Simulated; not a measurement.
# TmF3Cs, r2SCAN +U with spin-orbit coupling: a self-consistent calculation at fixed positions

Program: an electronic-structure code (development build), plane waves with its own PAW datasets. The cell is a known structure type with other elements put in, at an estimated volume, with no exact symmetry. It was generated, and needn't be a real material.

## Input

Lengths are in Å, energies in eV and positions fractional. Keys for the starting density, mixing and convergence are left out.

```yaml
crystal:
  lattice:
    - [4.66908967, 0.0, 0.0]
    - [0.0, 4.66908967, 0.0]
    - [0.0, 0.0, 4.66908967]
  atoms:
    - { symbol: Tm, position: [0.00969965, 0.033470443, 0.003426944] }
    - { symbol: F, position: [0.494577938, 0.006434185, 0.966363735] }
    - { symbol: F, position: [0.996064044, 0.491123985, 0.996260944] }
    - { symbol: F, position: [0.994350164, 0.982733479, 0.511913528] }
    - { symbol: Cs, position: [0.504247525, 0.511123317, 0.508726821] }
kpoints:
  mp_grid: { grid: [4, 4, 4], shift: [0.5, 0.5, 0.5] }
magnetization:
  noncollinear: true
  spin_orbit: true
scf:
  occupations: { method: fermi_dirac }
hamiltonian:
  pseudopotentials: { kind: paw_fr }
  xc: r2scan
  hubbard:
    projectors: all-electron-ortho-atomic
    sites: [{ species: Tm, l: f, u: 3.01, j: 0.62 }]
basis:
  ecutwfc: 500
```

## Result

- Free energy: -21009.8564 eV per cell, -4201.9713 eV per atom (its zero depends on the PAW datasets)
- Energy extrapolated to zero smearing: -21009.7813 eV per cell
- Valence electrons: 53
- k-points at the start of the run: 32
- Spin: spinor wavefunctions, with every site's spin moment under 0.01 μB

Electrons near each atom are the smooth valence density's integral over a sphere (radii in Å: Tm 1.40, F 0.96, Cs 1.40). The spheres may overlap, only waves up to 11 Å⁻¹ are summed, and the values aren't ionic charges.

| Atom | Electrons |
|---|---|
| Tm 1 | 20.99 |
| F 2 | 6.73 |
| F 3 | 6.74 |
| F 4 | 6.72 |
| Cs 5 | 6.68 |

Eigenvalues of the Hubbard occupation matrices (spin and orbital together):

- Tm 1 4f: 0.44 0.44 0.99 0.99 1.00 1.00 1.00 1.00 1.00 1.00 1.00 1.00 1.00 1.00

Long-wave Fourier components of the smooth valence density, as its integral over the cell times exp(-iG·r), in electrons:

| h k l | d, Å | Re | Im |
|---|---|---|---|
| 0 0 1 | 4.669 | 20.0 | 1.89 |
| 0 1 0 | 4.669 | 19.7 | -3.52 |
| 1 0 0 | 4.669 | 20.1 | -0.85 |
| 0 1 1 | 3.301 | 13.9 | -3.95 |
| 0 1 -1 | 3.301 | 14.1 | -5.90 |
| 1 0 1 | 3.301 | 14.6 | -2.58 |
| 1 0 -1 | 3.301 | 14.6 | -0.16 |
| 1 1 0 | 3.301 | 13.8 | -4.42 |
| 1 -1 0 | 3.301 | 14.3 | 1.96 |
| 1 1 1 | 2.696 | -3.46 | -5.95 |
| 1 1 -1 | 2.696 | -3.20 | -3.90 |
| 1 -1 1 | 2.696 | -2.85 | 1.26 |
| 1 -1 -1 | 2.696 | -3.16 | 3.32 |
| 0 0 2 | 2.334 | 28.5 | 0.68 |

A later search on this cell and these settings reached a lower state, so the state above isn't the ground state. An open f shell has many self-consistent states, and a run often ends in a higher one.
